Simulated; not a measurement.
# Mo2, r2SCANh: a self-consistent calculation at fixed positions

Program: an electronic-structure code (development build), plane waves with its own PAW datasets. The cell is a known structure type with other elements put in, at an estimated volume. It was generated, and needn't be a real material.

## Input

Lengths are in Å, energies in eV and positions fractional. Keys for the starting density, mixing and convergence are left out.

```yaml
crystal:
  lattice:
    - [0.0, 2.73918807, 2.73918807]
    - [2.73918807, 0.0, 2.73918807]
    - [2.73918807, 2.73918807, 0.0]
  atoms:
    - { symbol: Mo, position: [0.0, 0.0, 0.0], spin: 2.0 }
    - { symbol: Mo, position: [0.25, 0.25, 0.25], spin: 2.0 }
kpoints:
  mp_grid: { grid: [6, 6, 6], shift: [0, 0, 0] }
magnetization:
  spin_polarized: true
scf:
  occupations: { method: fermi_dirac, width: 0.1048 }
hamiltonian:
  pseudopotentials: { kind: paw }
  xc: r2scanh
basis:
  ecutwfc: 500
```

## Result

- Free energy: -9929.1573 eV per cell, -4964.5786 eV per atom (its zero depends on the PAW datasets)
- Energy extrapolated to zero smearing: -9929.1428 eV per cell
- Valence electrons: 28
- k-points at the start of the run: 16
- Spin: collinear
- Total spin moment of the cell: about 0.0 μB

Electrons near each atom are the smooth valence density's integral over a sphere (radii in Å: Mo 1.40). The spheres may overlap, only waves up to 11 Å⁻¹ are summed, and the values aren't ionic charges. The spin moments are the program's own, from other spheres that don't overlap.

| Atom | Electrons | Spin moment, μB |
|---|---|---|
| Mo 1 | 13.29 | -0.94 |
| Mo 2 | 13.29 | 0.94 |

Long-wave Fourier components of the smooth valence density, as its integral over the cell times exp(-iG·r), in electrons:

| h k l | d, Å | Re | Im |
|---|---|---|---|
| 0 0 1 | 3.163 | 8.20 | -8.20 |
| 0 1 0 | 3.163 | 8.20 | -8.20 |
| 1 0 0 | 3.163 | 8.20 | -8.20 |
| 1 1 1 | 3.163 | 8.20 | 8.20 |
| 0 1 -1 | 1.937 | 8.30 | 0.00 |
| 1 0 -1 | 1.937 | 8.30 | 0.00 |
| 1 1 2 | 1.937 | 8.30 | 0.00 |
| 1 2 1 | 1.937 | 8.30 | 0.00 |
| 1 -1 0 | 1.937 | 8.30 | 0.00 |
| 2 1 1 | 1.937 | 8.30 | 0.00 |
| 0 1 2 | 1.652 | 2.81 | 2.81 |
| 0 2 1 | 1.652 | 2.81 | 2.81 |
| 1 0 2 | 1.652 | 2.81 | 2.81 |
| 1 1 -1 | 1.652 | 2.81 | -2.81 |

This state isn't known to be the ground state.
